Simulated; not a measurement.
# ZrN, PBE: a self-consistent calculation at fixed positions

Program: an electronic-structure code (development build), plane waves with its own PAW datasets. The cell is a known structure type with other elements put in, at an estimated volume. It was generated, and needn't be a real material.

## Input

Lengths are in Å, energies in eV and positions fractional. Keys for the starting density, mixing and convergence are left out.

```yaml
crystal:
  lattice:
    - [0.0, 2.191848, 2.191848]
    - [2.191848, 0.0, 2.191848]
    - [2.191848, 2.191848, 0.0]
  atoms:
    - { symbol: Zr, position: [0.0, 0.0, 0.0] }
    - { symbol: "N", position: [0.5, 0.5, 0.5] }
kpoints:
  mp_grid: { grid: [7, 7, 7], shift: [0.0, 0.0, 0.0] }
magnetization:
  spin_polarized: false
scf:
  occupations: { method: fermi_dirac, width: 0.0261 }
  lower_state_search: "off"
hamiltonian:
  pseudopotentials: { kind: paw }
  xc: pbe
basis:
  ecutwfc: 420
```

## Result

- Free energy: -4570.8726 eV per cell, -2285.4363 eV per atom (its zero depends on the PAW datasets)
- Energy extrapolated to zero smearing: -4570.8717 eV per cell
- Valence electrons: 17
- k-points at the start of the run: 20
- Spin: not polarised

Electrons near each atom are the smooth valence density's integral over a sphere (radii in Å: Zr 1.40, N 1.02). The spheres may overlap, only waves up to 11 Å⁻¹ are summed, and the values aren't ionic charges.

| Atom | Electrons |
|---|---|
| Zr 1 | 10.78 |
| N 2 | 5.17 |

Long-wave Fourier components of the smooth valence density, as its integral over the cell times exp(-iG·r), in electrons:

| h k l | d, Å | Re | Im |
|---|---|---|---|
| 0 1 0 | 2.531 | 1.84 | 0.00 |
| 1 0 0 | 2.531 | 1.84 | 0.00 |
| 0 0 1 | 2.531 | 1.84 | 0.00 |
| 1 1 1 | 2.531 | 1.84 | 0.00 |
| 0 1 1 | 2.192 | 6.26 | 0.00 |
| 1 0 1 | 2.192 | 6.26 | 0.00 |
| 1 1 0 | 2.192 | 6.26 | 0.00 |
| 1 2 1 | 1.550 | 2.74 | 0.00 |
| 1 -1 0 | 1.550 | 2.74 | 0.00 |
| 2 1 1 | 1.550 | 2.74 | 0.00 |
| 0 1 -1 | 1.550 | 2.74 | 0.00 |
| 1 0 -1 | 1.550 | 2.74 | 0.00 |
| 1 1 2 | 1.550 | 2.74 | 0.00 |
| 0 2 1 | 1.322 | 0.11 | 0.00 |

This state isn't known to be the ground state.
